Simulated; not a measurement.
# O4S, BLYP: a self-consistent calculation at fixed positions

Program: an electronic-structure code (development build), plane waves with its own PAW datasets. The cell is a known structure type with other elements put in, at an estimated volume, with no exact symmetry. It was generated, and needn't be a real material.

## Input

Lengths are in Å, energies in eV and positions fractional. Keys for the starting density, mixing and convergence are left out.

```yaml
crystal:
  lattice:
    - [1.71691528, 2.8635676, -0.01920131]
    - [-1.68502337, 2.84515504, -0.03648219]
    - [0.02987465, -0.05557861, 5.91692934]
  atoms:
    - { symbol: O, position: [0.340329, 0.341685, 0.273618] }
    - { symbol: O, position: [0.66824, 0.7072, 0.707782] }
    - { symbol: S, position: [0.006742, 0.943459, 0.988102] }
    - { symbol: O, position: [0.355848, 0.327081, 0.648452] }
    - { symbol: O, position: [0.631297, 0.68699, 0.371453] }
kpoints:
  mp_grid: { grid: [6, 6, 3], shift: [0.5, 0.0, 0.5] }
magnetization:
  spin_polarized: false
scf:
  occupations: { method: fermi_dirac, width: 0.0535 }
  lower_state_search: "off"
hamiltonian:
  pseudopotentials: { kind: paw }
  xc: blyp
basis:
  ecutwfc: 420
```

## Result

- Free energy: -3164.4308 eV per cell, -632.8862 eV per atom (its zero depends on the PAW datasets)
- Energy extrapolated to zero smearing: -3164.4079 eV per cell
- Valence electrons: 30
- k-points at the start of the run: 54
- Spin: not polarised

Electrons near each atom are the smooth valence density's integral over a sphere (radii in Å: O 0.95, S 1.32). The spheres may overlap, only waves up to 11 Å⁻¹ are summed, and the values aren't ionic charges.

| Atom | Electrons |
|---|---|
| O 1 | 5.16 |
| O 2 | 5.20 |
| S 3 | 4.70 |
| O 4 | 5.22 |
| O 5 | 5.19 |

Long-wave Fourier components of the smooth valence density, as its integral over the cell times exp(-iG·r), in electrons:

| h k l | d, Å | Re | Im |
|---|---|---|---|
| 0 0 1 | 5.916 | -4.62 | 0.64 |
| 0 0 2 | 2.958 | -6.64 | -0.33 |
| 1 0 0 | 2.937 | -7.35 | -0.25 |
| 0 1 0 | 2.908 | -4.80 | 1.41 |
| 1 1 0 | 2.854 | -5.91 | 1.55 |
| 1 0 -1 | 2.631 | 7.74 | -0.91 |
| 1 0 1 | 2.629 | 3.93 | -0.29 |
| 0 1 -1 | 2.629 | 5.88 | -1.05 |
| 0 1 1 | 2.591 | 2.89 | 0.56 |
| 1 1 -1 | 2.590 | 4.01 | 2.08 |
| 1 1 1 | 2.551 | 5.22 | 0.09 |
| 0 1 -2 | 2.093 | 6.96 | 0.59 |
| 1 0 -2 | 2.085 | 6.81 | 0.51 |
| 1 0 2 | 2.083 | 1.99 | 0.84 |

This state isn't known to be the ground state.
